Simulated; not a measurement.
# Pt2, r2SCAN: a self-consistent calculation at fixed positions

Program: an electronic-structure code (development build), plane waves with its own PAW datasets. The cell is a known structure type with other elements put in, at an estimated volume. It was generated, and needn't be a real material.

## Input

Lengths are in Å, energies in eV and positions fractional. Keys for the starting density, mixing and convergence are left out.

```yaml
crystal:
  lattice:
    - [1.527219, -2.986566, 0.0]
    - [2.156598, 2.986566, 0.0]
    - [-1.527219, 1.1028, 2.775507]
  atoms:
    - { symbol: Pt, position: [0.452, 0.678, 0.226] }
    - { symbol: Pt, position: [0.548, 0.322, 0.774] }
kpoints:
  mp_grid: { grid: [7, 6, 6], shift: [0.5, 0.0, 0.0] }
magnetization:
  spin_polarized: false
scf:
  occupations: { method: gaussian, width: 0.1164 }
  lower_state_search: "off"
hamiltonian:
  pseudopotentials: { kind: paw }
  xc: r2scan
basis:
  ecutwfc: 500
```

## Result

- Free energy: -25070.0643 eV per cell, -12535.0322 eV per atom (its zero depends on the PAW datasets)
- Energy extrapolated to zero smearing: -25070.0585 eV per cell
- Valence electrons: 36
- k-points at the start of the run: 128
- Spin: not polarised

Electrons near each atom are the smooth valence density's integral over a sphere (radii in Å: Pt 1.40). The spheres may overlap, only waves up to 11 Å⁻¹ are summed, and the values aren't ionic charges.

| Atom | Electrons |
|---|---|
| Pt 1 | 17.88 |
| Pt 2 | 17.88 |

Long-wave Fourier components of the smooth valence density, as its integral over the cell times exp(-iG·r), in electrons:

| h k l | d, Å | Re | Im |
|---|---|---|---|
| 0 1 0 | 3.134 | -9.87 | 0.00 |
| 0 0 1 | 2.776 | 3.05 | 0.00 |
| 1 0 -1 | 2.776 | 3.05 | 0.00 |
| 1 -1 0 | 2.776 | 3.05 | 0.00 |
| 0 1 -1 | 2.471 | -16.8 | 0.00 |
| 1 0 0 | 2.471 | -16.7 | 0.00 |
| 1 -1 -1 | 2.471 | -16.8 | 0.00 |
| 0 1 1 | 1.827 | 8.85 | 0.00 |
| 1 1 -1 | 1.827 | 8.85 | 0.00 |
| 1 -2 0 | 1.827 | 8.86 | 0.00 |
| 1 0 -2 | 1.677 | 8.97 | 0.00 |
| 1 -1 1 | 1.677 | 8.95 | 0.00 |
| 2 -1 -1 | 1.677 | 8.95 | 0.00 |
| 1 1 0 | 1.578 | 5.31 | 0.00 |

This state isn't known to be the ground state.
